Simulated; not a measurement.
# Mg2In2, a composed functional: a self-consistent calculation at fixed positions

Program: an electronic-structure code (development build), plane waves with its own PAW datasets. The cell is strained, with displaced atoms. It was generated, and needn't be a real material.

## Input

Lengths are in Å, energies in eV and positions fractional. Keys for the starting density, mixing and convergence are left out.

```yaml
crystal:
  lattice:
    - [4.594591, -0.001076, 0.000643]
    - [-0.001076, 4.611846, -0.020318]
    - [0.000617, -0.019484, 4.410938]
  atoms:
    - { symbol: Mg, position: [0.983441, 0.506295, 0.495322] }
    - { symbol: Mg, position: [0.520332, 0.925833, 0.470271] }
    - { symbol: In, position: [0.025289, 0.992361, 0.004326] }
    - { symbol: In, position: [0.502212, 0.506733, 0.979086] }
kpoints:
  mp_grid: { grid: [4, 4, 4], shift: [0.5, 0.5, 0.5] }
magnetization:
  spin_polarized: false
scf:
  occupations: { method: fermi_dirac }
  lower_state_search: "off"
hamiltonian:
  pseudopotentials: { kind: paw }
  xc: { exchange: slater, correlation: vwn5 }
basis:
  ecutwfc: 420
```

## Result

- Free energy: -14719.2150 eV per cell, -3679.8037 eV per atom (its zero depends on the PAW datasets)
- Energy extrapolated to zero smearing: -14719.1808 eV per cell
- Valence electrons: 46
- k-points at the start of the run: 32
- Spin: not polarised

Electrons near each atom are the smooth valence density's integral over a sphere (radii in Å: Mg 1.40, In 1.40). The spheres may overlap, only waves up to 11 Å⁻¹ are summed, and the values aren't ionic charges.

| Atom | Electrons |
|---|---|
| Mg 1 | 8.88 |
| Mg 2 | 8.90 |
| In 3 | 11.49 |
| In 4 | 11.51 |

Long-wave Fourier components of the smooth valence density, as the integral over the cell of the density times exp(-iG·r), in electrons:

| h k l | d, Å | Re | Im |
|---|---|---|---|
| 0 1 0 | 4.612 | -0.90 | 5.02 |
| 1 0 0 | 4.595 | -0.11 | 0.49 |
| 0 0 1 | 4.411 | 3.35 | -0.75 |
| 1 -1 0 | 3.256 | 2.75 | 1.62 |
| 1 1 0 | 3.254 | 1.94 | -4.28 |
| 0 1 -1 | 3.202 | 0.37 | -0.55 |
| 1 0 1 | 3.182 | -0.03 | -2.95 |
| 1 0 -1 | 3.182 | -0.32 | -2.69 |
| 0 1 1 | 3.174 | 1.54 | -5.06 |
| 1 -1 1 | 2.627 | 25.6 | -1.97 |
| 1 1 -1 | 2.626 | 26.3 | -0.54 |
| 1 -1 -1 | 2.611 | 24.2 | -5.75 |
| 1 1 1 | 2.611 | 25.4 | 3.53 |
| 0 2 0 | 2.306 | 21.2 | 4.56 |

This state isn't known to be the ground state.
